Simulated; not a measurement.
# BiLiS2, PBE: a self-consistent calculation at fixed positions

Program: an electronic-structure code (development build), plane waves with its own PAW datasets. The cell is a known structure type with other elements put in, then strained and with its atoms displaced. It was generated, and needn't be a real material.

## Input

Lengths are in Å, energies in eV and positions fractional. Keys for the starting density, mixing and convergence are left out.

```yaml
crystal:
  lattice:
    - [1.865681, 3.134172, 0.043477]
    - [-1.869551, 3.136406, 0.021529]
    - [0.040433, -2.023258, 6.523319]
  atoms:
    - { symbol: Bi, position: [0.071246, 0.940738, 0.008682] }
    - { symbol: Li, position: [0.528333, 0.407645, 0.473872] }
    - { symbol: S, position: [0.712448, 0.729925, 0.219823] }
    - { symbol: S, position: [0.196719, 0.27045, 0.800977] }
kpoints:
  mp_grid: { grid: [6, 6, 3], shift: [0.0, 0.0, 0.0] }
magnetization:
  spin_polarized: false
scf:
  occupations: { method: methfessel_paxton, width: 0.0992 }
  lower_state_search: "off"
hamiltonian:
  pseudopotentials: { kind: paw }
  xc: pbe
basis:
  ecutwfc: 420
```

## Result

- Free energy: -14405.2433 eV per cell, -3601.3108 eV per atom (its zero depends on the PAW datasets)
- Energy extrapolated to zero smearing: -14405.2433 eV per cell
- Valence electrons: 30
- k-points at the start of the run: 56
- Spin: not polarised

Electrons near each atom are the smooth valence density's integral over a sphere (radii in Å: Bi 1.40, Li 1.40, S 1.32). The spheres may overlap, only waves up to 11 Å⁻¹ are summed, and the values aren't ionic charges.

| Atom | Electrons |
|---|---|
| Bi 1 | 13.26 |
| Li 2 | 2.49 |
| S 3 | 5.64 |
| S 4 | 5.66 |

Long-wave Fourier components of the smooth valence density, as the integral over the cell of the density times exp(-iG·r), in electrons:

| h k l | d, Å | Re | Im |
|---|---|---|---|
| 0 0 1 | 6.544 | 12.8 | -1.29 |
| 0 0 2 | 3.272 | 4.95 | 0.41 |
| 1 0 0 | 3.175 | 5.92 | -3.06 |
| 0 1 0 | 3.169 | 5.48 | 1.93 |
| 1 1 -1 | 3.086 | 5.37 | -0.87 |
| 0 1 -1 | 3.051 | 3.48 | 3.71 |
| 1 0 -1 | 3.030 | 4.22 | -5.46 |
| 1 1 0 | 3.004 | 4.38 | -1.37 |
| 1 0 1 | 2.710 | 12.2 | -2.38 |
| 0 1 1 | 2.687 | 11.9 | 3.02 |
| 1 1 -2 | 2.618 | 11.8 | 1.90 |
| 0 1 -2 | 2.485 | 2.63 | 2.33 |
| 1 1 1 | 2.475 | 3.67 | -1.96 |
| 1 0 -2 | 2.459 | 2.77 | -1.96 |

This state isn't known to be the ground state.
